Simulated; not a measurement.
# Ta2Li2O3, r2SCAN: a self-consistent calculation at fixed positions

Program: an electronic-structure code (development build), plane waves with its own PAW datasets. The system is an isolated atom, molecule or cluster in a periodic box.

## Input

Lengths are in Å, energies in eV and positions fractional. Keys for the starting density, mixing and convergence are left out.

```yaml
crystal:
  lattice:
    - [17.079418, 0.0, 0.0]
    - [0.0, 17.079418, 0.0]
    - [0.0, 0.0, 17.079418]
  atoms:
    - { symbol: Ta, position: [0.462652399, 0.409011607, 0.438558809] }
    - { symbol: Li, position: [0.462652399, 0.586117856, 0.403750337] }
    - { symbol: O, position: [0.5, 0.5, 0.5] }
    - { symbol: O, position: [0.369398431, 0.596832856, 0.5] }
    - { symbol: Li, position: [0.616030637, 0.497564818, 0.540468608] }
    - { symbol: O, position: [0.518558767, 0.661520923, 0.5] }
    - { symbol: Ta, position: [0.462652399, 0.586117981, 0.57527708] }
kpoints:
  mp_grid: { grid: [1, 1, 1], shift: [0.0, 0.0, 0.0] }
magnetization:
  spin_polarized: false
scf:
  occupations: { method: fermi_dirac }
  lower_state_search: "off"
hamiltonian:
  pseudopotentials: { kind: paw }
  xc: r2scan
basis:
  ecutwfc: 500
```

## Result

- Free energy: -21993.8229 eV per cell, -3141.9747 eV per atom (its zero depends on the PAW datasets)
- Energy extrapolated to zero smearing: -21993.6532 eV per cell
- Valence electrons: 50
- k-points at the start of the run: 1
- Spin: not polarised

Electrons near each atom are the smooth valence density's integral over a sphere (radii in Å: Ta 1.40, Li 1.40, O 0.95). The spheres may overlap, only waves up to 11 Å⁻¹ are summed, and the values aren't ionic charges.

| Atom | Electrons |
|---|---|
| Ta 1 | 10.94 |
| Li 2 | 2.44 |
| O 3 | 5.72 |
| O 4 | 5.49 |
| Li 5 | 2.35 |
| O 6 | 5.50 |
| Ta 7 | 10.99 |

Long-wave Fourier components of the smooth valence density, as its integral over the cell times exp(-iG·r), in electrons:

| h k l | d, Å | Re | Im |
|---|---|---|---|
| 0 0 1 | 17.079 | -46.1 | 0.17 |
| 0 1 0 | 17.079 | -40.7 | 9.83 |
| 1 0 0 | 17.079 | -45.6 | -8.58 |
| 0 1 1 | 12.077 | 32.9 | -9.58 |
| 0 1 -1 | 12.077 | 42.1 | -9.04 |
| 1 0 1 | 12.077 | 41.4 | 7.84 |
| 1 0 -1 | 12.077 | 42.5 | 7.91 |
| 1 1 0 | 12.077 | 39.3 | -1.46 |
| 1 -1 0 | 12.077 | 34.8 | 15.5 |
| 1 1 1 | 9.861 | -31.2 | 2.67 |
| 1 1 -1 | 9.861 | -41.0 | 0.45 |
| 1 -1 1 | 9.861 | -35.8 | -15.3 |
| 1 -1 -1 | 9.861 | -28.1 | -13.6 |
| 0 0 2 | 8.540 | 36.2 | -0.01 |

This state isn't known to be the ground state.
